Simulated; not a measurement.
# O4V2Sr2, PBE: a self-consistent calculation at fixed positions

Program: an electronic-structure code (development build), plane waves with its own PAW datasets. The cell is a known structure type with other elements put in, at an estimated volume. It was generated, and needn't be a real material.

## Input

Lengths are in Å, energies in eV and positions fractional. Keys for the starting density, mixing and convergence are left out.

```yaml
crystal:
  lattice:
    - [1.707146, 2.956861, 0.0]
    - [-1.707146, 2.956861, 0.0]
    - [0.0, 0.0, 12.823021]
  atoms:
    - { symbol: O, position: [0.3333, 0.3334, 0.0841] }
    - { symbol: O, position: [0.6666, 0.6667, 0.5841] }
    - { symbol: O, position: [0.3333, 0.3334, 0.4159] }
    - { symbol: O, position: [0.6667, 0.6667, 0.9159] }
    - { symbol: V, position: [0.3333, 0.3334, 0.25] }
    - { symbol: V, position: [0.6666, 0.6667, 0.75] }
    - { symbol: Sr, position: [0.0, 0.0, 0.0] }
    - { symbol: Sr, position: [0.0, 0.0, 0.5] }
kpoints:
  mp_grid: { grid: [6, 6, 2], shift: [0.0, 0.0, 0.5] }
magnetization:
  spin_polarized: false
scf:
  occupations: { method: cold, width: 0.022 }
  lower_state_search: "off"
hamiltonian:
  pseudopotentials: { kind: paw }
  xc: pbe
basis:
  ecutwfc: 420
```

## Result

- Free energy: -15182.9123 eV per cell, -1897.8640 eV per atom (its zero depends on the PAW datasets)
- Energy extrapolated to zero smearing: -15182.9119 eV per cell
- Valence electrons: 70
- k-points at the start of the run: 36
- Spin: not polarised

Electrons near each atom are the smooth valence density's integral over a sphere (radii in Å: O 0.95, V 1.40, Sr 1.40). The spheres may overlap, only waves up to 11 Å⁻¹ are summed, and the values aren't ionic charges.

| Atom | Electrons |
|---|---|
| O 1 | 5.65 |
| O 2 | 5.65 |
| O 3 | 5.65 |
| O 4 | 5.65 |
| V 5 | 11.65 |
| V 6 | 11.65 |
| Sr 7 | 8.59 |
| Sr 8 | 8.59 |

Long-wave Fourier components of the smooth valence density, as its integral over the cell times exp(-iG·r), in electrons:

| h k l | d, Å | Re | Im |
|---|---|---|---|
| 0 0 2 | 6.412 | 4.72 | 0.00 |
| 0 0 4 | 3.206 | 17.7 | 0.00 |
| 0 1 0 | 2.957 | -7.70 | 0.01 |
| 1 0 0 | 2.957 | -7.70 | 0.00 |
| 1 1 0 | 2.957 | -7.70 | 0.00 |
| 0 1 1 | 2.881 | -21.4 | 0.01 |
| 0 1 -1 | 2.881 | 21.4 | -0.01 |
| 1 0 1 | 2.881 | -21.4 | 0.00 |
| 1 0 -1 | 2.881 | 21.4 | 0.01 |
| 1 1 1 | 2.881 | 21.4 | 0.00 |
| 1 1 -1 | 2.881 | -21.4 | 0.00 |
| 0 1 2 | 2.685 | 11.6 | 0.00 |
| 0 1 -2 | 2.685 | 11.6 | 0.00 |
| 1 0 2 | 2.685 | 11.6 | 0.00 |

This state isn't known to be the ground state.
